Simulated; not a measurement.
# Te, B3LYP: a self-consistent calculation at fixed positions

Program: an electronic-structure code (development build), plane waves with its own PAW datasets. The system is an isolated atom, molecule or cluster in a periodic box.

## Input

Lengths are in Å, energies in eV and positions fractional. Keys for the starting density, mixing and convergence are left out.

```yaml
crystal:
  lattice:
    - [7.285154, 0.0, 0.0]
    - [0.0, 7.285154, 0.0]
    - [0.0, 0.0, 7.285154]
  atoms:
    - { symbol: Te, position: [0.5, 0.5, 0.5], spin: 2.0 }
kpoints:
  mp_grid: { grid: [1, 1, 1], shift: [0, 0, 0] }
magnetization:
  spin_polarized: true
scf:
  occupations: { method: gaussian, width: 0.0133 }
hamiltonian:
  pseudopotentials: { kind: paw }
  xc: b3lyp
basis:
  ecutwfc: 420
```

## Result

- Free energy: -6992.9536 eV per cell, -6992.9536 eV per atom (its zero depends on the PAW datasets)
- Energy extrapolated to zero smearing: -6992.9536 eV per cell
- Valence electrons: 16
- k-points at the start of the run: 1
- Spin: collinear
- Total spin moment of the cell: about 2.0 μB

Electrons near each atom are the smooth valence density's integral over a sphere (radii in Å: Te 1.40). The spheres may overlap, only waves up to 11 Å⁻¹ are summed, and the values aren't ionic charges. The spin moments are the program's own, from other spheres that don't overlap.

| Atom | Electrons | Spin moment, μB |
|---|---|---|
| Te 1 | 13.83 | 1.99 |

Long-wave Fourier components of the smooth valence density, as its integral over the cell times exp(-iG·r), in electrons:

| h k l | d, Å | Re | Im |
|---|---|---|---|
| 0 0 1 | 7.285 | -14.3 | 0.00 |
| 0 1 0 | 7.285 | -14.3 | 0.00 |
| 1 0 0 | 7.285 | -14.3 | 0.00 |
| 0 1 1 | 5.151 | 13.1 | 0.00 |
| 0 1 -1 | 5.151 | 12.8 | 0.00 |
| 1 0 1 | 5.151 | 12.8 | 0.00 |
| 1 0 -1 | 5.151 | 13.1 | 0.00 |
| 1 1 0 | 5.151 | 13.1 | 0.00 |
| 1 -1 0 | 5.151 | 12.8 | 0.00 |
| 1 1 1 | 4.206 | -11.9 | 0.00 |
| 1 1 -1 | 4.206 | -11.9 | 0.00 |
| 1 -1 1 | 4.206 | -11.5 | 0.00 |
| 1 -1 -1 | 4.206 | -11.9 | 0.00 |
| 0 0 2 | 3.643 | 10.8 | 0.00 |

This state isn't known to be the ground state.
